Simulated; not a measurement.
# Ni2Ti2O8, r2SCAN: a self-consistent calculation at fixed positions

Program: an electronic-structure code (development build), plane waves with its own PAW datasets. The cell is a known structure type with other elements put in, at an estimated volume. It was generated, and needn't be a real material.

## Input

Lengths are in Å, energies in eV and positions fractional. Keys for the starting density, mixing and convergence are left out.

```yaml
crystal:
  lattice:
    - [0.0, 3.685114, 0.0]
    - [5.961156, -1.842557, 0.0]
    - [1.935476, 0.0, -6.101405]
  atoms:
    - { symbol: Ni, position: [0.1947, 0.3894, 0.1998] }
    - { symbol: Ni, position: [0.8053, 0.6106, 0.8002] }
    - { symbol: Ti, position: [0.1026, 0.2052, 0.7678] }
    - { symbol: Ti, position: [0.8974, 0.7948, 0.2322] }
    - { symbol: O, position: [0.263, 0.526, 0.857] }
    - { symbol: O, position: [0.737, 0.474, 0.143] }
    - { symbol: O, position: [0.36, 0.72, 0.202] }
    - { symbol: O, position: [0.64, 0.28, 0.798] }
    - { symbol: O, position: [0.059, 0.118, 0.133] }
    - { symbol: O, position: [0.941, 0.882, 0.867] }
    - { symbol: O, position: [0.137, 0.274, 0.488] }
    - { symbol: O, position: [0.863, 0.726, 0.512] }
kpoints:
  mp_grid: { grid: [5, 3, 3], shift: [0.0, 0.0, 0.5] }
magnetization:
  spin_polarized: false
scf:
  occupations: { method: fermi_dirac, width: 0.015 }
  lower_state_search: "off"
hamiltonian:
  pseudopotentials: { kind: paw }
  xc: r2scan
basis:
  ecutwfc: 500
```

## Result

- Free energy: -21249.9142 eV per cell, -1770.8262 eV per atom (its zero depends on the PAW datasets)
- Energy extrapolated to zero smearing: -21249.9119 eV per cell
- Valence electrons: 108
- k-points at the start of the run: 23
- Spin: not polarised

Electrons near each atom are the smooth valence density's integral over a sphere (radii in Å: Ni 1.38, Ti 1.40, O 0.95). The spheres may overlap, only waves up to 11 Å⁻¹ are summed, and the values aren't ionic charges.

| Atom | Electrons |
|---|---|
| Ni 1 | 18.79 |
| Ni 2 | 18.79 |
| Ti 3 | 12.39 |
| Ti 4 | 12.39 |
| O 5 | 5.64 |
| O 6 | 5.64 |
| O 7 | 5.75 |
| O 8 | 5.75 |
| O 9 | 5.75 |
| O 10 | 5.75 |
| O 11 | 5.78 |
| O 12 | 5.78 |

Long-wave Fourier components of the smooth valence density, as its integral over the cell times exp(-iG·r), in electrons:

| h k l | d, Å | Re | Im |
|---|---|---|---|
| 0 0 1 | 6.101 | 19.0 | 0.00 |
| 0 1 0 | 5.682 | -25.8 | 0.00 |
| 0 1 1 | 4.976 | -5.60 | 0.00 |
| 0 1 -1 | 3.645 | -6.90 | 0.00 |
| 1 0 0 | 3.505 | 30.7 | 0.00 |
| 1 -1 0 | 3.505 | 30.7 | 0.00 |
| 1 0 1 | 3.170 | -16.5 | 0.00 |
| 1 -1 -1 | 3.170 | -16.5 | 0.00 |
| 0 1 2 | 3.108 | 5.87 | 0.00 |
| 0 0 2 | 3.051 | -37.0 | 0.00 |
| 0 2 1 | 2.938 | 36.5 | 0.00 |
| 1 0 -1 | 2.924 | 19.4 | 0.00 |
| 1 -1 1 | 2.924 | 19.4 | 0.00 |
| 0 2 0 | 2.841 | -14.5 | 0.00 |

This state isn't known to be the ground state.
